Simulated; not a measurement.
# Ta6Au2, LDA: a self-consistent calculation at fixed positions

Program: an electronic-structure code (development build), plane waves with its own PAW datasets. The cell is disordered. It was generated, and needn't be a real material.

## Input

Lengths are in Å, energies in eV and positions fractional. Keys for the starting density, mixing and convergence are left out.

```yaml
crystal:
  lattice:
    - [4.99257, 0.279233, -0.298866]
    - [0.237587, 4.687845, -0.826734]
    - [-0.768436, 0.084434, 6.858294]
  atoms:
    - { symbol: Ta, position: [0.247701, 0.557512, 0.535489] }
    - { symbol: Ta, position: [0.890143, 0.85749, 0.905454] }
    - { symbol: Ta, position: [0.436638, 0.623488, 0.989699] }
    - { symbol: Ta, position: [0.333042, 0.002429, 0.332417] }
    - { symbol: Ta, position: [0.317336, 0.089376, 0.772422] }
    - { symbol: Ta, position: [0.772089, 0.317941, 0.682545] }
    - { symbol: Au, position: [0.731149, 0.594228, 0.375576] }
    - { symbol: Au, position: [0.023275, 0.37681, 0.061278] }
kpoints:
  mp_grid: { grid: [4, 4, 3], shift: [0.5, 0.0, 0.0] }
magnetization:
  spin_polarized: false
scf:
  occupations: { method: gaussian, width: 0.1787 }
  lower_state_search: "off"
hamiltonian:
  pseudopotentials: { kind: paw }
  xc: lda
basis:
  ecutwfc: 420
```

## Result

- Free energy: -83820.5642 eV per cell, -10477.5705 eV per atom (its zero depends on the PAW datasets)
- Energy extrapolated to zero smearing: -83820.4957 eV per cell
- Valence electrons: 116
- k-points at the start of the run: 24
- Spin: not polarised

Electrons near each atom are the smooth valence density's integral over a sphere (radii in Å: Ta 1.40, Au 1.40). The spheres may overlap, only waves up to 11 Å⁻¹ are summed, and the values aren't ionic charges.

| Atom | Electrons |
|---|---|
| Ta 1 | 11.33 |
| Ta 2 | 11.36 |
| Ta 3 | 11.37 |
| Ta 4 | 11.13 |
| Ta 5 | 11.43 |
| Ta 6 | 11.39 |
| Au 7 | 18.07 |
| Au 8 | 18.22 |

Long-wave Fourier components of the smooth valence density, as its integral over the cell times exp(-iG·r), in electrons:

| h k l | d, Å | Re | Im |
|---|---|---|---|
| 0 0 1 | 6.725 | 4.66 | 2.61 |
| 1 0 0 | 4.917 | 4.67 | -1.93 |
| 0 1 0 | 4.681 | -19.8 | 1.48 |
| 1 0 -1 | 4.296 | 11.6 | -3.74 |
| 0 1 -1 | 4.144 | -5.33 | -13.2 |
| 1 0 1 | 3.707 | 14.2 | -2.93 |
| 0 1 1 | 3.598 | 11.0 | 5.39 |
| 1 1 0 | 3.553 | -10.8 | -22.6 |
| 1 1 -1 | 3.480 | 11.8 | -10.2 |
| 0 0 2 | 3.363 | 10.2 | 11.5 |
| 1 -1 0 | 3.249 | -1.63 | -3.11 |
| 1 0 -2 | 2.999 | 15.8 | 5.94 |
| 0 1 -2 | 2.948 | -1.40 | -0.94 |
| 1 -1 1 | 2.928 | 1.77 | 14.7 |

This state isn't known to be the ground state.
